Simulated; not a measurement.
# SmBa2SbO6Ag3Lu3Sn3, PBE: a self-consistent calculation at fixed positions

Program: an electronic-structure code (development build), plane waves with its own PAW datasets. The cell is a stack of two films. It was generated, and needn't be a real material.

## Input

Lengths are in Å, energies in eV and positions fractional. Keys for the starting density, mixing and convergence are left out.

```yaml
crystal:
  lattice:
    - [6.812351, -0.064878, 0.028077]
    - [3.349987, 5.628372, -0.106088]
    - [0.042417, -0.209555, 10.709848]
  atoms:
    - { symbol: Sm, position: [0.05867, 0.534877, 0.153233] }
    - { symbol: Ba, position: [0.711138, 0.195851, 0.065087] }
    - { symbol: Ba, position: [0.42355, 0.85788, 0.253005] }
    - { symbol: Sb, position: [0.771369, 0.116087, 0.360424] }
    - { symbol: O, position: [0.308136, 0.108465, 0.035476] }
    - { symbol: O, position: [0.740752, 0.680229, 0.038757] }
    - { symbol: O, position: [0.932596, 0.843451, 0.254508] }
    - { symbol: O, position: [0.420304, 0.308329, 0.266588] }
    - { symbol: O, position: [0.906463, 0.320123, 0.253952] }
    - { symbol: O, position: [0.280289, 0.708622, 0.043207] }
    - { symbol: Ag, position: [0.938346, 0.449104, 0.827767] }
    - { symbol: Ag, position: [0.296484, 0.73025, 0.845467] }
    - { symbol: Ag, position: [0.565172, 0.145973, 0.556381] }
    - { symbol: Lu, position: [0.144816, 0.564894, 0.586206] }
    - { symbol: Lu, position: [0.027487, 0.074864, 0.571045] }
    - { symbol: Lu, position: [0.664218, 0.621665, 0.565545] }
    - { symbol: Sn, position: [0.820002, 0.898629, 0.830624] }
    - { symbol: Sn, position: [0.299247, 0.1365, 0.821888] }
    - { symbol: Sn, position: [0.599563, 0.354072, 0.822572] }
kpoints:
  mp_grid: { grid: [3, 3, 2], shift: [0.5, 0.0, 0.0] }
magnetization:
  spin_polarized: false
scf:
  occupations: { method: fermi_dirac }
  lower_state_search: "off"
hamiltonian:
  pseudopotentials: { kind: paw }
  xc: pbe
basis:
  ecutwfc: 420
```

## Result

- Free energy: -115066.7543 eV per cell, -6056.1450 eV per atom (its zero depends on the PAW datasets)
- Energy extrapolated to zero smearing: -115066.2530 eV per cell
- Valence electrons: 261
- k-points at the start of the run: 10
- Spin: not polarised

Electrons near each atom are the smooth valence density's integral over a sphere (radii in Å: Sm 1.40, Ba 1.40, Sb 1.40, O 0.95, Ag 1.40, Lu 1.40, Sn 1.40). The spheres may overlap, only waves up to 11 Å⁻¹ are summed, and the values aren't ionic charges.

| Atom | Electrons |
|---|---|
| Sm 1 | 13.81 |
| Ba 2 | 7.47 |
| Ba 3 | 7.32 |
| Sb 4 | 13.44 |
| O 5 | 5.45 |
| O 6 | 5.47 |
| O 7 | 5.79 |
| O 8 | 5.50 |
| O 9 | 5.52 |
| O 10 | 5.48 |
| Ag 11 | 18.37 |
| Ag 12 | 18.34 |
| Ag 13 | 18.22 |
| Lu 14 | 22.83 |
| Lu 15 | 22.92 |
| Lu 16 | 22.75 |
| Sn 17 | 12.40 |
| Sn 18 | 12.44 |
| Sn 19 | 12.68 |

Long-wave Fourier components of the smooth valence density, as its integral over the cell times exp(-iG·r), in electrons:

| h k l | d, Å | Re | Im |
|---|---|---|---|
| 0 0 1 | 10.703 | -20.5 | 47.7 |
| 1 0 0 | 5.885 | 18.4 | 9.97 |
| 1 1 0 | 5.786 | 5.15 | 12.3 |
| 0 1 0 | 5.657 | -11.6 | -4.64 |
| 0 0 2 | 5.351 | 5.12 | -16.8 |
| 1 0 1 | 5.218 | 5.46 | -16.6 |
| 1 1 -1 | 5.121 | -22.8 | -9.26 |
| 1 0 -1 | 5.098 | -13.1 | -17.3 |
| 0 1 -1 | 5.087 | -3.71 | 22.7 |
| 1 1 1 | 5.060 | 0.48 | -4.26 |
| 0 1 1 | 4.919 | -15.0 | -1.41 |
| 1 0 2 | 4.015 | -17.2 | -8.87 |
| 0 1 -2 | 3.969 | -3.64 | -11.1 |
| 1 1 -2 | 3.957 | 1.23 | -19.4 |

This state isn't known to be the ground state.
